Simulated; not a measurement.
# Ag5Ba2LaS6, PBE: a self-consistent calculation at fixed positions

Program: an electronic-structure code (development build), plane waves with its own PAW datasets. The cell is a slab in vacuum. It was generated, and needn't be a real material.

## Input

Lengths are in Å, energies in eV and positions fractional. Keys for the starting density, mixing and convergence are left out.

```yaml
crystal:
  lattice:
    - [12.167406, 0.0, 0.0]
    - [-1.311353, 7.261252, 0.0]
    - [0.0, 0.0, 20.72321518]
  atoms:
    - { symbol: Ag, position: [0.345124, 0.949862, 0.55807994] }
    - { symbol: Ag, position: [0.760414, 0.926884, 0.4485808] }
    - { symbol: Ag, position: [0.994574, 0.005163, 0.41016801] }
    - { symbol: Ba, position: [0.753102, 0.421664, 0.51095541] }
    - { symbol: Ba, position: [0.321611, 0.440017, 0.48830041] }
    - { symbol: La, position: [0.628553, 0.862774, 0.58983199] }
    - { symbol: S, position: [0.10931, 0.32602, 0.41295694] }
    - { symbol: S, position: [0.991357, 0.564371, 0.57753289] }
    - { symbol: S, position: [0.511725, 0.153475, 0.52608865] }
    - { symbol: S, position: [0.58445, 0.704017, 0.46180212] }
    - { symbol: Ag, position: [0.06102, 0.657085, 0.47495738] }
    - { symbol: Ag, position: [0.038647, 0.191984, 0.53669005] }
    - { symbol: S, position: [0.260826, 0.805178, 0.43204823] }
    - { symbol: S, position: [0.832633, 0.055836, 0.5685026] }
kpoints:
  mp_grid: { grid: [2, 3, 1], shift: [0.0, 0.0, 0.0] }
magnetization:
  spin_polarized: false
scf:
  occupations: { method: gaussian, width: 0.0278 }
  lower_state_search: "off"
hamiltonian:
  pseudopotentials: { kind: paw }
  xc: pbe
efield:
  axis: 3
  dipole_correction: true
basis:
  ecutwfc: 420
```

## Result

- Free energy: -61517.8805 eV per cell, -4394.1343 eV per atom (its zero depends on the PAW datasets)
- Energy extrapolated to zero smearing: -61517.8805 eV per cell
- Valence electrons: 162
- k-points at the start of the run: 4
- Spin: not polarised

Electrons near each atom are the smooth valence density's integral over a sphere (radii in Å: Ag 1.40, Ba 1.40, La 1.40, S 1.32). The spheres may overlap, only waves up to 11 Å⁻¹ are summed, and the values aren't ionic charges.

| Atom | Electrons |
|---|---|
| Ag 1 | 17.92 |
| Ag 2 | 17.93 |
| Ag 3 | 17.87 |
| Ba 4 | 7.31 |
| Ba 5 | 7.31 |
| La 6 | 8.18 |
| S 7 | 5.12 |
| S 8 | 5.17 |
| S 9 | 5.22 |
| S 10 | 5.21 |
| Ag 11 | 17.99 |
| Ag 12 | 17.84 |
| S 13 | 5.05 |
| S 14 | 5.25 |

Long-wave Fourier components of the smooth valence density, as its integral over the cell times exp(-iG·r), in electrons:

| h k l | d, Å | Re | Im |
|---|---|---|---|
| 0 0 1 | 20.723 | -149 | -3.21 |
| 1 0 0 | 11.974 | 35.8 | -0.39 |
| 1 0 1 | 10.368 | -31.8 | -12.6 |
| 1 0 -1 | 10.368 | -32.9 | 14.3 |
| 0 0 2 | 10.362 | 115 | 5.22 |
| 1 0 2 | 7.835 | 20.4 | 20.1 |
| 1 0 -2 | 7.835 | 25.8 | -24.1 |
| 0 1 0 | 7.261 | 39.1 | 12.2 |
| 0 0 3 | 6.908 | -70.7 | -5.24 |
| 0 1 1 | 6.853 | -29.5 | -12.1 |
| 0 1 -1 | 6.853 | -38.0 | -9.62 |
| 1 -1 0 | 6.765 | 2.95 | 22.8 |
| 1 -1 1 | 6.431 | 2.13 | -34.3 |
| 1 -1 -1 | 6.431 | -4.74 | -5.52 |

This state isn't known to be the ground state.
